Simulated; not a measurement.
# O8Be6Sr2, r2SCAN: a self-consistent calculation at fixed positions

Program: an electronic-structure code (development build), plane waves with its own PAW datasets. The cell is strained, with displaced atoms. It was generated, and needn't be a real material.

## Input

Lengths are in Å, energies in eV and positions fractional. Keys for the starting density, mixing and convergence are left out.

```yaml
crystal:
  lattice:
    - [4.537301, -0.022192, 0.023582]
    - [-2.287869, 4.093573, -0.034948]
    - [0.045818, -0.051954, 8.680503]
  atoms:
    - { symbol: O, position: [0.659943, 0.34472, 0.253618] }
    - { symbol: O, position: [0.35129, 0.673, 0.751429] }
    - { symbol: Be, position: [0.990138, 0.999646, 0.993358] }
    - { symbol: Be, position: [0.989209, 0.006397, 0.498509] }
    - { symbol: O, position: [0.645266, 0.984797, 0.997804] }
    - { symbol: O, position: [0.340234, 0.342004, 0.504355] }
    - { symbol: O, position: [0.010464, 0.66594, 0.99484] }
    - { symbol: O, position: [0.667488, 0.005466, 0.501023] }
    - { symbol: O, position: [0.335862, 0.344097, 8.5e-05] }
    - { symbol: O, position: [0.988204, 0.660308, 0.487349] }
    - { symbol: Sr, position: [0.330848, 0.659302, 0.252709] }
    - { symbol: Sr, position: [0.665352, 0.341935, 0.748786] }
    - { symbol: Be, position: [0.332295, 0.661564, 0.562867] }
    - { symbol: Be, position: [0.315163, 0.641711, 0.931115] }
    - { symbol: Be, position: [0.664996, 0.330925, 0.066737] }
    - { symbol: Be, position: [0.676424, 0.351632, 0.434363] }
kpoints:
  mp_grid: { grid: [5, 5, 2], shift: [0.5, 0.0, 0.0] }
magnetization:
  spin_polarized: false
scf:
  occupations: { method: methfessel_paxton, width: 0.0439 }
  lower_state_search: "off"
hamiltonian:
  pseudopotentials: { kind: paw }
  xc: r2scan
basis:
  ecutwfc: 500
```

## Result

- Free energy: -12244.9146 eV per cell, -765.3072 eV per atom (its zero depends on the PAW datasets)
- Energy extrapolated to zero smearing: -12244.9146 eV per cell
- Valence electrons: 80
- k-points at the start of the run: 26
- Spin: not polarised

Electrons near each atom are the smooth valence density's integral over a sphere (radii in Å: O 0.95, Be 1.31, Sr 1.40). The spheres may overlap, only waves up to 11 Å⁻¹ are summed, and the values aren't ionic charges.

| Atom | Electrons |
|---|---|
| O 1 | 5.84 |
| O 2 | 5.84 |
| Be 3 | 4.29 |
| Be 4 | 4.66 |
| O 5 | 5.91 |
| O 6 | 5.94 |
| O 7 | 5.93 |
| O 8 | 5.94 |
| O 9 | 5.94 |
| O 10 | 5.94 |
| Sr 11 | 8.10 |
| Sr 12 | 8.09 |
| Be 13 | 4.45 |
| Be 14 | 5.38 |
| Be 15 | 4.28 |
| Be 16 | 5.20 |

Long-wave Fourier components of the smooth valence density, as the integral over the cell of the density times exp(-iG·r), in electrons:

| h k l | d, Å | Re | Im |
|---|---|---|---|
| 0 0 1 | 8.680 | -0.29 | 0.05 |
| 0 0 2 | 4.340 | 13.1 | 1.61 |
| 0 1 0 | 4.082 | -13.5 | 0.82 |
| 1 -1 0 | 3.982 | -10.7 | 0.25 |
| 1 0 0 | 3.950 | -13.0 | 0.06 |
| 0 1 -1 | 3.711 | 0.11 | 0.24 |
| 0 1 1 | 3.678 | 0.29 | 1.45 |
| 1 -1 1 | 3.640 | -1.09 | 0.71 |
| 1 0 1 | 3.600 | -0.54 | -2.08 |
| 1 -1 -1 | 3.599 | 0.23 | 0.36 |
| 1 0 -1 | 3.590 | -0.12 | -0.58 |
| 0 1 -2 | 2.991 | 10.7 | 0.69 |
| 0 1 2 | 2.956 | 8.16 | -0.49 |
| 1 -1 2 | 2.956 | 8.86 | -0.39 |

This state isn't known to be the ground state.
